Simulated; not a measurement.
# Fe4P4, PBEsol: a self-consistent calculation at fixed positions

Program: an electronic-structure code (development build), plane waves with its own PAW datasets. The cell is strained, with displaced atoms. It was generated, and needn't be a real material.

## Input

Lengths are in Å, energies in eV and positions fractional. Keys for the starting density, mixing and convergence are left out.

```yaml
crystal:
  lattice:
    - [5.430953, 0.11386, 0.182136]
    - [0.072595, 3.310479, -0.123731]
    - [0.203425, -0.216748, 5.502253]
  atoms:
    - { symbol: Fe, position: [0.987684, 0.241049, 0.199481] }
    - { symbol: Fe, position: [0.52913, 0.737581, 0.694755] }
    - { symbol: Fe, position: [0.513437, 0.25995, 0.277273] }
    - { symbol: Fe, position: [0.994228, 0.787967, 0.803981] }
    - { symbol: P, position: [0.199768, 0.20643, 0.57083] }
    - { symbol: P, position: [0.308949, 0.740642, 0.085098] }
    - { symbol: P, position: [0.678078, 0.273959, 0.914714] }
    - { symbol: P, position: [0.805562, 0.796093, 0.409491] }
kpoints:
  mp_grid: { grid: [4, 5, 4], shift: [0.5, 0.5, 0.5] }
magnetization:
  spin_polarized: false
scf:
  occupations: { method: fermi_dirac }
  lower_state_search: "off"
hamiltonian:
  pseudopotentials: { kind: paw }
  xc: pbesol
basis:
  ecutwfc: 420
```

## Result

- Free energy: -20759.4825 eV per cell, -2594.9353 eV per atom (its zero depends on the PAW datasets)
- Energy extrapolated to zero smearing: -20759.3401 eV per cell
- Valence electrons: 84
- k-points at the start of the run: 40
- Spin: not polarised

Electrons near each atom are the smooth valence density's integral over a sphere (radii in Å: Fe 1.40, P 1.39). The spheres may overlap, only waves up to 11 Å⁻¹ are summed, and the values aren't ionic charges.

| Atom | Electrons |
|---|---|
| Fe 1 | 16.37 |
| Fe 2 | 16.43 |
| Fe 3 | 16.50 |
| Fe 4 | 16.17 |
| P 5 | 4.78 |
| P 6 | 4.88 |
| P 7 | 5.20 |
| P 8 | 5.16 |

Long-wave Fourier components of the smooth valence density, as its integral over the cell times exp(-iG·r), in electrons:

| h k l | d, Å | Re | Im |
|---|---|---|---|
| 0 0 1 | 5.480 | 1.83 | -1.14 |
| 1 0 0 | 5.416 | -0.30 | 5.32 |
| 1 0 1 | 4.001 | 10.8 | 0.00 |
| 1 0 -1 | 3.719 | 12.1 | -0.86 |
| 0 1 0 | 3.300 | 2.60 | -0.35 |
| 0 1 -1 | 2.931 | 40.1 | -3.35 |
| 1 1 0 | 2.879 | 4.66 | -0.14 |
| 1 -1 0 | 2.761 | 5.69 | -0.20 |
| 0 0 2 | 2.740 | -33.0 | -2.73 |
| 0 1 1 | 2.733 | -37.7 | -0.05 |
| 2 0 0 | 2.708 | 38.1 | -3.35 |
| 1 1 -1 | 2.581 | 4.05 | 3.75 |
| 1 -1 1 | 2.575 | -3.58 | 3.69 |
| 1 0 2 | 2.520 | -1.10 | -0.01 |

This state isn't known to be the ground state.
